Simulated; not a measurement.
# Cr2F6K2, PBE +U: a self-consistent calculation at fixed positions

Program: an electronic-structure code (development build), plane waves with its own PAW datasets. The cell is a known structure type with other elements put in, at an estimated volume. It was generated, and needn't be a real material.

## Input

Lengths are in Å, energies in eV and positions fractional. Keys for the starting density, mixing and convergence are left out.

```yaml
crystal:
  lattice:
    - [0.0, 4.2136814, 4.2136814]
    - [4.2136814, 0.0, 4.2136814]
    - [4.2136814, 4.2136814, 0.0]
  atoms:
    - { symbol: Cr, position: [0.0, 0.0, 0.0], spin: 4.0 }
    - { symbol: Cr, position: [0.5, 0.5, 0.5], spin: 4.0 }
    - { symbol: F, position: [0.75, 0.25, 0.25] }
    - { symbol: F, position: [0.25, 0.75, 0.75] }
    - { symbol: F, position: [0.25, 0.75, 0.25] }
    - { symbol: F, position: [0.75, 0.25, 0.75] }
    - { symbol: F, position: [0.25, 0.25, 0.75] }
    - { symbol: F, position: [0.75, 0.75, 0.25] }
    - { symbol: K, position: [0.25, 0.25, 0.25] }
    - { symbol: K, position: [0.75, 0.75, 0.75] }
kpoints:
  mp_grid: { grid: [4, 4, 4], shift: [0.0, 0.0, 0.0] }
magnetization:
  spin_polarized: true
scf:
  occupations: { method: gaussian, width: 0.0169 }
hamiltonian:
  pseudopotentials: { kind: paw }
  xc: pbe
  hubbard:
    projectors: all-electron-ortho-atomic
    sites: [{ species: Cr, l: d, u_eff: 1.91 }]
basis:
  ecutwfc: 420
```

## Result

- Free energy: -14687.8787 eV per cell, -1468.7879 eV per atom (its zero depends on the PAW datasets)
- Energy extrapolated to zero smearing: -14687.8787 eV per cell
- Valence electrons: 88
- k-points at the start of the run: 36 (the crystal's symmetry wasn't imposed)
- Spin: collinear
- Total spin moment of the cell: about 8.0 μB

Electrons near each atom are the smooth valence density's integral over a sphere (radii in Å: Cr 1.40, F 0.96, K 1.40). The spheres may overlap, only waves up to 11 Å⁻¹ are summed, and the values aren't ionic charges. The spin moments are the program's own, from other spheres that don't overlap.

| Atom | Electrons | Spin moment, μB |
|---|---|---|
| Cr 1 | 13.20 | 3.26 |
| Cr 2 | 13.20 | 3.27 |
| F 3 | 6.72 | 0.02 |
| F 4 | 6.72 | 0.02 |
| F 5 | 6.72 | 0.02 |
| F 6 | 6.72 | 0.02 |
| F 7 | 6.72 | 0.02 |
| F 8 | 6.72 | 0.02 |
| K 9 | 7.80 | 0.00 |
| K 10 | 7.80 | 0.00 |

Long-wave Fourier components of the smooth valence density, as its integral over the cell times exp(-iG·r), in electrons:

| h k l | d, Å | Re | Im |
|---|---|---|---|
| 0 1 1 | 4.214 | 21.8 | 0.00 |
| 1 0 1 | 4.214 | 21.8 | 0.00 |
| 1 1 0 | 4.214 | 21.8 | 0.00 |
| 1 2 1 | 2.979 | 17.7 | 0.00 |
| 2 1 1 | 2.979 | 17.7 | 0.00 |
| 0 1 -1 | 2.979 | 17.7 | 0.00 |
| 1 0 -1 | 2.979 | 17.7 | 0.00 |
| 1 1 2 | 2.979 | 17.7 | 0.00 |
| 1 -1 0 | 2.979 | 17.7 | 0.00 |
| 0 1 2 | 2.541 | -0.07 | 0.00 |
| 0 2 1 | 2.541 | -0.07 | 0.00 |
| 1 0 2 | 2.541 | 0.03 | 0.00 |
| 1 1 -1 | 2.541 | 0.03 | 0.00 |
| 1 2 0 | 2.541 | 0.03 | 0.00 |

This state isn't known to be the ground state.
